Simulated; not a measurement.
# HgSnCu2S4Se, r2SCAN: a self-consistent calculation at fixed positions

Program: an electronic-structure code (development build), plane waves with its own PAW datasets. The cell is a crystal's, with a point defect. It was generated, and needn't be a real material.

## Input

Lengths are in Å, energies in eV and positions fractional. Keys for the starting density, mixing and convergence are left out.

```yaml
crystal:
  lattice:
    - [-0.000413, 5.836945, -0.00085]
    - [5.83527, -0.000413, 0.001209]
    - [2.916252, 2.919093, -5.678892]
  atoms:
    - { symbol: Hg, position: [0.020567, 0.967336, 0.955725] }
    - { symbol: Sn, position: [0.461796, 0.529215, 0.011944] }
    - { symbol: Cu, position: [0.26999, 0.755147, 0.511401] }
    - { symbol: Cu, position: [0.717386, 0.268291, 0.514165] }
    - { symbol: S, position: [0.556149, 0.593681, 0.271831] }
    - { symbol: S, position: [0.398479, 0.92534, 0.750228] }
    - { symbol: S, position: [0.10208, 0.140226, 0.256871] }
    - { symbol: S, position: [0.89441, 0.453843, 0.708978] }
    - { symbol: Se, position: [0.754099, 0.708237, 0.501712] }
kpoints:
  mp_grid: { grid: [4, 4, 3], shift: [0.0, 0.0, 0.5] }
magnetization:
  spin_polarized: false
scf:
  occupations: { method: cold, width: 0.0708 }
  lower_state_search: "off"
hamiltonian:
  pseudopotentials: { kind: paw }
  xc: r2scan
total_charge: 1
basis:
  ecutwfc: 500
```

## Result

- Free energy: -42236.5295 eV per cell, -4692.9477 eV per atom (its zero depends on the PAW datasets)
- Energy extrapolated to zero smearing: -42236.5282 eV per cell
- Valence electrons: 111
- k-points at the start of the run: 26
- Spin: not polarised

Electrons near each atom are the smooth valence density's integral over a sphere (radii in Å: Hg 1.40, Sn 1.40, Cu 1.40, S 1.32, Se 1.40). The spheres may overlap, only waves up to 11 Å⁻¹ are summed, and the values aren't ionic charges.

| Atom | Electrons |
|---|---|
| Hg 1 | 18.65 |
| Sn 2 | 12.29 |
| Cu 3 | 18.35 |
| Cu 4 | 18.46 |
| S 5 | 5.42 |
| S 6 | 5.66 |
| S 7 | 5.20 |
| S 8 | 5.54 |
| Se 9 | 15.32 |

Long-wave Fourier components of the smooth valence density, as its integral over the cell times exp(-iG·r), in electrons:

| h k l | d, Å | Re | Im |
|---|---|---|---|
| 0 0 1 | 5.679 | -22.8 | 6.58 |
| 1 0 1 | 5.192 | 8.74 | -13.7 |
| 0 1 0 | 5.191 | -0.73 | 18.5 |
| 1 0 0 | 5.191 | -0.23 | 7.50 |
| 0 1 1 | 5.189 | 8.80 | -2.06 |
| 1 -1 0 | 4.127 | 4.30 | -8.38 |
| 1 1 1 | 4.127 | 4.27 | 6.71 |
| 1 -1 1 | 3.339 | 43.7 | -5.04 |
| 1 1 0 | 3.338 | 40.0 | -13.0 |
| 1 1 2 | 3.338 | 38.6 | 10.6 |
| 1 -1 -1 | 3.338 | 34.0 | 17.1 |
| 1 0 2 | 3.177 | 1.06 | 15.6 |
| 0 1 -1 | 3.177 | 10.8 | -11.2 |
| 1 0 -1 | 3.176 | 9.29 | -19.0 |

This state isn't known to be the ground state.
